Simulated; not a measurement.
# Sn2Ni2, PBE: a self-consistent calculation at fixed positions

Program: an electronic-structure code (development build), plane waves with its own PAW datasets. The cell is a crystal's, with a point defect. It was generated, and needn't be a real material.

## Input

Lengths are in Å, energies in eV and positions fractional. Keys for the starting density, mixing and convergence are left out.

```yaml
crystal:
  lattice:
    - [-0.064531, 4.42949, 0.048574]
    - [4.512312, -0.064531, 0.030379]
    - [2.18917, 2.126963, -5.111106]
  atoms:
    - { symbol: Sn, position: [0.37718, 0.383244, 0.26797] }
    - { symbol: Sn, position: [0.634261, 0.65461, 0.73678] }
    - { symbol: Ni, position: [0.781294, 0.304409, 0.485184] }
    - { symbol: Ni, position: [0.242429, 0.769808, 0.488602] }
kpoints:
  mp_grid: { grid: [5, 4, 4], shift: [0.0, 0.5, 0.5] }
magnetization:
  spin_polarized: false
scf:
  occupations: { method: fermi_dirac, width: 0.0336 }
  lower_state_search: "off"
hamiltonian:
  pseudopotentials: { kind: paw }
  xc: pbe
basis:
  ecutwfc: 420
```

## Result

- Free energy: -23726.5201 eV per cell, -5931.6300 eV per atom (its zero depends on the PAW datasets)
- Energy extrapolated to zero smearing: -23726.5142 eV per cell
- Valence electrons: 64
- k-points at the start of the run: 40
- Spin: not polarised

Electrons near each atom are the smooth valence density's integral over a sphere (radii in Å: Sn 1.40, Ni 1.38). The spheres may overlap, only waves up to 11 Å⁻¹ are summed, and the values aren't ionic charges.

| Atom | Electrons |
|---|---|
| Sn 1 | 12.44 |
| Sn 2 | 12.36 |
| Ni 3 | 17.56 |
| Ni 4 | 17.54 |

Long-wave Fourier components of the smooth valence density, as the integral over the cell of the density times exp(-iG·r), in electrons:

| h k l | d, Å | Re | Im |
|---|---|---|---|
| 0 0 1 | 5.149 | -34.5 | -2.65 |
| 0 1 0 | 4.153 | -16.6 | 2.36 |
| 0 1 1 | 4.111 | -10.7 | 1.40 |
| 1 0 0 | 4.100 | -10.2 | 0.22 |
| 1 0 1 | 4.035 | -16.4 | 0.64 |
| 1 -1 0 | 3.207 | -10.6 | -3.02 |
| 1 1 1 | 3.115 | -9.74 | 3.20 |
| 0 1 -1 | 2.750 | 15.2 | -2.24 |
| 1 0 -1 | 2.742 | 8.38 | 0.28 |
| 1 -1 -1 | 2.729 | 25.1 | 1.92 |
| 1 -1 1 | 2.715 | 23.0 | 6.03 |
| 0 1 2 | 2.713 | 9.39 | -1.57 |
| 1 1 0 | 2.695 | 22.6 | -7.39 |
| 1 0 2 | 2.684 | 14.6 | -0.55 |

This state isn't known to be the ground state. Spin polarisation was switched off, and a magnetic state may lie much lower.
